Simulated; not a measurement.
# Ga11SnLa4Pd8, r2SCAN: a self-consistent calculation at fixed positions

Program: an electronic-structure code (development build), plane waves with its own PAW datasets. The cell is a crystal's, with a point defect. It was generated, and needn't be a real material.

## Input

Lengths are in Å, energies in eV and positions fractional. Keys for the starting density, mixing and convergence are left out.

```yaml
crystal:
  lattice:
    - [8.285799, 4.794991, 0.001866]
    - [-2.785676, 4.836114, 0.008607]
    - [5.530442, -0.008006, 8.741916]
  atoms:
    - { symbol: Ga, position: [0.143339, 0.871109, 0.242808] }
    - { symbol: Ga, position: [0.670076, 0.339813, 0.232117] }
    - { symbol: Ga, position: [0.369413, 0.578018, 0.755119] }
    - { symbol: Ga, position: [0.827212, 0.150449, 0.792746] }
    - { symbol: Ga, position: [0.104565, 0.322448, 0.270642] }
    - { symbol: Ga, position: [0.578806, 0.853182, 0.242557] }
    - { symbol: Ga, position: [0.400644, 0.099819, 0.737312] }
    - { symbol: Sn, position: [0.871837, 0.592856, 0.740847] }
    - { symbol: Ga, position: [0.362166, 0.101401, 0.264055] }
    - { symbol: Ga, position: [0.115991, 0.424667, 0.784162] }
    - { symbol: Ga, position: [0.827072, 0.683984, 0.255226] }
    - { symbol: Ga, position: [0.592191, 0.89749, 0.76314] }
    - { symbol: La, position: [0.002185, 0.963326, 0.99073] }
    - { symbol: La, position: [0.490414, 0.526072, 0.005347] }
    - { symbol: La, position: [0.236805, 0.781324, 0.501882] }
    - { symbol: La, position: [0.700785, 0.287462, 0.521341] }
    - { symbol: Pd, position: [0.179656, 0.450817, 0.973741] }
    - { symbol: Pd, position: [0.70026, 0.001682, 0.979654] }
    - { symbol: Pd, position: [0.385284, 0.203945, 0.502266] }
    - { symbol: Pd, position: [0.910634, 0.793958, 0.516406] }
    - { symbol: Pd, position: [0.354363, 0.958085, 0.999903] }
    - { symbol: Pd, position: [0.106021, 0.267456, 0.506889] }
    - { symbol: Pd, position: [0.857177, 0.463099, 0.966268] }
    - { symbol: Pd, position: [0.615357, 0.77673, 0.499329] }
kpoints:
  mp_grid: { grid: [2, 4, 2], shift: [0.0, 0.0, 0.0] }
magnetization:
  spin_polarized: false
scf:
  occupations: { method: gaussian, width: 0.1791 }
  lower_state_search: "off"
hamiltonian:
  pseudopotentials: { kind: paw }
  xc: r2scan
basis:
  ecutwfc: 500
```

## Result

- Free energy: -128688.5192 eV per cell, -5362.0216 eV per atom (its zero depends on the PAW datasets)
- Energy extrapolated to zero smearing: -128688.4434 eV per cell
- Valence electrons: 345
- k-points at the start of the run: 12
- Spin: not polarised

Electrons near each atom are the smooth valence density's integral over a sphere (radii in Å: Ga 1.40, Sn 1.40, La 1.40, Pd 1.40). The spheres may overlap, only waves up to 11 Å⁻¹ are summed, and the values aren't ionic charges.

| Atom | Electrons |
|---|---|
| Ga 1 | 12.12 |
| Ga 2 | 12.00 |
| Ga 3 | 12.23 |
| Ga 4 | 12.69 |
| Ga 5 | 11.96 |
| Ga 6 | 12.14 |
| Ga 7 | 12.26 |
| Sn 8 | 12.53 |
| Ga 9 | 12.34 |
| Ga 10 | 12.56 |
| Ga 11 | 12.18 |
| Ga 12 | 12.35 |
| La 13 | 8.21 |
| La 14 | 8.23 |
| La 15 | 8.25 |
| La 16 | 8.22 |
| Pd 17 | 17.48 |
| Pd 18 | 17.63 |
| Pd 19 | 17.48 |
| Pd 20 | 17.25 |
| Pd 21 | 17.48 |
| Pd 22 | 17.50 |
| Pd 23 | 17.67 |
| Pd 24 | 17.52 |

Long-wave Fourier components of the smooth valence density, as its integral over the cell times exp(-iG·r), in electrons:

| h k l | d, Å | Re | Im |
|---|---|---|---|
| 0 0 1 | 8.745 | 4.41 | 12.9 |
| 1 0 1 | 8.399 | -2.03 | 7.13 |
| 1 0 0 | 8.396 | -3.99 | 1.63 |
| 0 1 0 | 5.322 | 13.2 | -2.84 |
| 0 1 -1 | 5.312 | -13.8 | 13.3 |
| 1 0 2 | 4.980 | 8.77 | 5.87 |
| 1 0 -1 | 4.979 | 6.38 | 4.14 |
| 1 1 0 | 4.826 | -80.3 | -7.45 |
| 1 -1 1 | 4.817 | -79.4 | 3.22 |
| 2 0 1 | 4.787 | -58.4 | 17.8 |
| 0 0 2 | 4.373 | 14.5 | 18.8 |
| 1 1 1 | 4.230 | -1.82 | -7.17 |
| 1 -1 0 | 4.224 | -11.4 | 8.45 |
| 1 1 -1 | 4.220 | 36.1 | 4.07 |

This state isn't known to be the ground state.
